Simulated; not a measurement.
# Se4Pd2O10, r2SCAN: a self-consistent calculation at fixed positions

Program: an electronic-structure code (development build), plane waves with its own PAW datasets. The cell is strained, with displaced atoms. It was generated, and needn't be a real material.

## Input

Lengths are in Å, energies in eV and positions fractional. Keys for the starting density, mixing and convergence are left out.

```yaml
crystal:
  lattice:
    - [-0.02756, 5.577772, 0.002266]
    - [6.108784, -2.819171, 0.007912]
    - [2.201342, -0.013786, -6.88511]
  atoms:
    - { symbol: Se, position: [0.453032, 0.732991, 0.31955] }
    - { symbol: Se, position: [0.710424, 0.26077, 0.188443] }
    - { symbol: Se, position: [0.56126, 0.281297, 0.675198] }
    - { symbol: Se, position: [0.277001, 0.713632, 0.829176] }
    - { symbol: Pd, position: [0.991919, 0.988129, 0.50621] }
    - { symbol: Pd, position: [0.002223, 0.008305, 0.996521] }
    - { symbol: O, position: [0.654112, 0.740929, 0.497553] }
    - { symbol: O, position: [0.893661, 0.247792, 0.997628] }
    - { symbol: O, position: [0.364626, 0.26716, 0.489934] }
    - { symbol: O, position: [0.103861, 0.738668, 0.998136] }
    - { symbol: O, position: [0.433749, 0.988483, 0.250004] }
    - { symbol: O, position: [0.561827, 0.99901, 0.747427] }
    - { symbol: O, position: [0.640029, 0.755562, 0.120773] }
    - { symbol: O, position: [0.891679, 0.250935, 0.371672] }
    - { symbol: O, position: [0.367311, 0.245467, 0.877345] }
    - { symbol: O, position: [0.110206, 0.748455, 0.64191] }
kpoints:
  mp_grid: { grid: [4, 3, 3], shift: [0.0, 0.0, 0.0] }
magnetization:
  spin_polarized: false
scf:
  occupations: { method: tetrahedron }
  lower_state_search: "off"
hamiltonian:
  pseudopotentials: { kind: paw }
  xc: r2scan
basis:
  ecutwfc: 500
```

## Result

- Free energy: -41554.2343 eV per cell, -2597.1396 eV per atom (its zero depends on the PAW datasets)
- Valence electrons: 160
- k-points at the start of the run: 19
- Spin: not polarised

Electrons near each atom are the smooth valence density's integral over a sphere (radii in Å: Se 1.40, Pd 1.40, O 0.95). The spheres may overlap, only waves up to 11 Å⁻¹ are summed, and the values aren't ionic charges.

| Atom | Electrons |
|---|---|
| Se 1 | 16.69 |
| Se 2 | 16.47 |
| Se 3 | 16.22 |
| Se 4 | 16.71 |
| Pd 5 | 17.46 |
| Pd 6 | 17.51 |
| O 7 | 5.81 |
| O 8 | 5.74 |
| O 9 | 5.72 |
| O 10 | 5.82 |
| O 11 | 5.89 |
| O 12 | 5.76 |
| O 13 | 5.76 |
| O 14 | 5.78 |
| O 15 | 5.76 |
| O 16 | 5.84 |

Long-wave Fourier components of the smooth valence density, as its integral over the cell times exp(-iG·r), in electrons:

| h k l | d, Å | Re | Im |
|---|---|---|---|
| 0 0 1 | 6.888 | 0.35 | 0.23 |
| 0 1 0 | 5.808 | 33.1 | 0.67 |
| 0 1 1 | 5.303 | 0.24 | -1.97 |
| 1 -1 0 | 5.046 | -6.63 | 1.31 |
| 1 0 0 | 5.010 | -7.17 | 1.88 |
| 1 -1 -1 | 4.355 | -34.7 | 1.14 |
| 1 0 1 | 4.328 | 33.4 | -0.49 |
| 0 1 -1 | 3.896 | 1.32 | 1.62 |
| 1 -1 1 | 3.836 | 7.55 | 3.13 |
| 1 0 -1 | 3.822 | -7.66 | -5.60 |
| 0 1 2 | 3.458 | 3.38 | -0.79 |
| 0 0 2 | 3.444 | 5.64 | 1.65 |
| 1 -2 -1 | 3.223 | 21.7 | 0.60 |
| 1 -2 0 | 3.195 | 45.0 | 0.66 |

This state isn't known to be the ground state.
